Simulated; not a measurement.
# Si2Ir2Ho, r2SCAN: a self-consistent calculation at fixed positions

Program: an electronic-structure code (development build), plane waves with its own PAW datasets. The cell is a crystal's, with a point defect. It was generated, and needn't be a real material.

## Input

Lengths are in Å, energies in eV and positions fractional. Keys for the starting density, mixing and convergence are left out.

```yaml
crystal:
  lattice:
    - [0.049234, 4.065832, -0.066909]
    - [4.005073, 0.049234, 0.024142]
    - [1.998165, 2.137875, -4.844106]
  atoms:
    - { symbol: Si, position: [0.363183, 0.375211, 0.263298] }
    - { symbol: Ir, position: [0.660793, 0.625023, 0.731518] }
    - { symbol: Si, position: [0.700977, 0.251454, 0.531285] }
    - { symbol: Ir, position: [0.29721, 0.762345, 0.487918] }
    - { symbol: Ho, position: [0.035439, 0.004421, 0.994062] }
kpoints:
  mp_grid: { grid: [5, 5, 4], shift: [0.0, 0.0, 0.5] }
magnetization:
  spin_polarized: false
scf:
  occupations: { method: fermi_dirac }
  lower_state_search: standard
hamiltonian:
  pseudopotentials: { kind: paw }
  xc: r2scan
basis:
  ecutwfc: 500
```

## Result

- Free energy: -36505.1982 eV per cell, -7301.0396 eV per atom (its zero depends on the PAW datasets)
- Energy extrapolated to zero smearing: -36504.9950 eV per cell
- Valence electrons: 63
- k-points at the start of the run: 50
- Spin: not polarised

Electrons near each atom are the smooth valence density's integral over a sphere (radii in Å: Si 1.40, Ir 1.40, Ho 1.40). The spheres may overlap, only waves up to 11 Å⁻¹ are summed, and the values aren't ionic charges.

| Atom | Electrons |
|---|---|
| Si 1 | 4.13 |
| Ir 2 | 16.81 |
| Si 3 | 4.35 |
| Ir 4 | 16.75 |
| Ho 5 | 18.99 |

Long-wave Fourier components of the smooth valence density, as its integral over the cell times exp(-iG·r), in electrons:

| h k l | d, Å | Re | Im |
|---|---|---|---|
| 0 0 1 | 4.821 | -0.59 | 11.2 |
| 1 0 1 | 3.790 | 7.41 | 0.85 |
| 0 1 0 | 3.714 | 6.62 | 16.9 |
| 1 0 0 | 3.700 | 3.47 | -4.40 |
| 0 1 1 | 3.681 | 7.23 | -18.0 |
| 1 1 1 | 2.888 | 13.2 | -1.07 |
| 1 -1 0 | 2.817 | 12.7 | -2.80 |
| 1 0 2 | 2.562 | 17.3 | -14.9 |
| 0 1 -1 | 2.522 | 17.3 | -3.55 |
| 1 1 2 | 2.493 | 19.8 | 3.69 |
| 0 1 2 | 2.491 | 18.2 | 4.16 |
| 1 0 -1 | 2.481 | 22.2 | 7.14 |
| 1 -1 1 | 2.467 | 20.7 | 4.53 |
| 1 1 0 | 2.462 | 17.3 | -12.9 |

This state isn't known to be the ground state.
